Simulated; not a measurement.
# Nb2I6, PBE: a self-consistent calculation at fixed positions

Program: an electronic-structure code (development build), plane waves with its own PAW datasets. The cell is a known structure type with other elements put in, at an estimated volume. It was generated, and needn't be a real material.

## Input

Lengths are in Å, energies in eV and positions fractional. Keys for the starting density, mixing and convergence are left out.

```yaml
crystal:
  lattice:
    - [4.22419, 7.316508, 0.0]
    - [-4.22419, 7.316508, 0.0]
    - [0.0, 0.0, 4.676115]
  atoms:
    - { symbol: Nb, position: [0.3333, 0.3334, 0.25] }
    - { symbol: Nb, position: [0.6666, 0.6667, 0.75] }
    - { symbol: I, position: [0.375, 0.917, 0.25] }
    - { symbol: I, position: [0.083, 0.292, 0.75] }
    - { symbol: I, position: [0.708, 0.375, 0.25] }
    - { symbol: I, position: [0.625, 0.083, 0.75] }
    - { symbol: I, position: [0.917, 0.708, 0.25] }
    - { symbol: I, position: [0.292, 0.625, 0.75] }
kpoints:
  mp_grid: { grid: [3, 3, 4], shift: [0.0, 0.0, 0.0] }
magnetization:
  spin_polarized: false
scf:
  occupations: { method: fermi_dirac }
  lower_state_search: "off"
hamiltonian:
  pseudopotentials: { kind: paw }
  xc: pbe
basis:
  ecutwfc: 420
```

## Result

- Free energy: -54180.4169 eV per cell, -6772.5521 eV per atom (its zero depends on the PAW datasets)
- Energy extrapolated to zero smearing: -54180.1944 eV per cell
- Valence electrons: 128
- k-points at the start of the run: 15
- Spin: not polarised

Electrons near each atom are the smooth valence density's integral over a sphere (radii in Å: Nb 1.40, I 1.40). The spheres may overlap, only waves up to 11 Å⁻¹ are summed, and the values aren't ionic charges.

| Atom | Electrons |
|---|---|
| Nb 1 | 10.80 |
| Nb 2 | 10.80 |
| I 3 | 15.01 |
| I 4 | 15.01 |
| I 5 | 15.01 |
| I 6 | 15.01 |
| I 7 | 15.01 |
| I 8 | 15.01 |

Long-wave Fourier components of the smooth valence density, as the integral over the cell of the density times exp(-iG·r), in electrons:

| h k l | d, Å | Re | Im |
|---|---|---|---|
| 0 1 0 | 7.316 | -14.4 | 0.00 |
| 1 0 0 | 7.316 | -14.4 | 0.00 |
| 1 1 0 | 7.316 | -14.4 | 0.00 |
| 1 -1 0 | 4.224 | -12.9 | 0.01 |
| 1 2 0 | 4.224 | -12.9 | -0.01 |
| 2 1 0 | 4.224 | -12.9 | 0.01 |
| 0 1 1 | 3.940 | 3.88 | 0.00 |
| 0 1 -1 | 3.940 | -3.88 | 0.00 |
| 1 0 1 | 3.940 | 3.88 | 0.00 |
| 1 0 -1 | 3.940 | -3.88 | 0.00 |
| 1 1 1 | 3.940 | -3.88 | 0.00 |
| 1 1 -1 | 3.940 | 3.88 | 0.00 |
| 0 2 0 | 3.658 | -16.3 | 0.01 |
| 2 0 0 | 3.658 | -16.3 | -0.01 |

This state isn't known to be the ground state.
